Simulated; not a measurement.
# Os2O4, r2SCAN: a self-consistent calculation at fixed positions

Program: an electronic-structure code (development build), plane waves with its own PAW datasets. The cell is disordered. It was generated, and needn't be a real material.

## Input

Lengths are in Å, energies in eV and positions fractional. Keys for the starting density, mixing and convergence are left out.

```yaml
crystal:
  lattice:
    - [3.819057, -0.39985, 0.119686]
    - [0.911444, 3.768239, -0.168507]
    - [-0.535213, -0.398113, 4.404072]
  atoms:
    - { symbol: Os, position: [0.97922, 0.03287, 0.584496] }
    - { symbol: Os, position: [0.403406, 0.371456, 0.281412] }
    - { symbol: O, position: [0.673378, 0.627547, 0.737707] }
    - { symbol: O, position: [0.292252, 0.76454, 0.948813] }
    - { symbol: O, position: [0.924127, 0.117199, 0.087682] }
    - { symbol: O, position: [0.703282, 0.777974, 0.150744] }
kpoints:
  mp_grid: { grid: [5, 5, 4], shift: [0.5, 0.0, 0.5] }
magnetization:
  spin_polarized: false
scf:
  occupations: { method: fermi_dirac }
  lower_state_search: "off"
hamiltonian:
  pseudopotentials: { kind: paw }
  xc: r2scan
basis:
  ecutwfc: 500
```

## Result

- Free energy: -25050.0607 eV per cell, -4175.0101 eV per atom (its zero depends on the PAW datasets)
- Energy extrapolated to zero smearing: -25049.9815 eV per cell
- Valence electrons: 56
- k-points at the start of the run: 50
- Spin: not polarised

Electrons near each atom are the smooth valence density's integral over a sphere (radii in Å: Os 1.40, O 0.95). The spheres may overlap, only waves up to 11 Å⁻¹ are summed, and the values aren't ionic charges.

| Atom | Electrons |
|---|---|
| Os 1 | 14.47 |
| Os 2 | 14.46 |
| O 3 | 5.47 |
| O 4 | 5.51 |
| O 5 | 5.59 |
| O 6 | 5.54 |

Long-wave Fourier components of the smooth valence density, as the integral over the cell of the density times exp(-iG·r), in electrons:

| h k l | d, Å | Re | Im |
|---|---|---|---|
| 0 0 1 | 4.391 | -0.99 | -5.73 |
| 0 1 0 | 3.804 | 4.58 | -0.30 |
| 1 0 0 | 3.802 | 1.24 | 1.66 |
| 0 1 -1 | 3.114 | 5.38 | 1.31 |
| 1 0 -1 | 2.963 | -0.78 | -8.28 |
| 1 1 0 | 2.867 | 12.3 | 0.86 |
| 1 0 1 | 2.792 | -7.56 | 7.64 |
| 0 1 1 | 2.683 | -9.30 | 10.6 |
| 1 1 -1 | 2.595 | -13.1 | -6.88 |
| 1 -1 0 | 2.540 | 18.7 | 5.74 |
| 1 -1 1 | 2.258 | -5.65 | -1.32 |
| 1 1 1 | 2.244 | 7.37 | 0.46 |
| 0 0 2 | 2.195 | -2.65 | -7.57 |
| 1 -1 -1 | 2.144 | -7.90 | 6.11 |

This state isn't known to be the ground state.
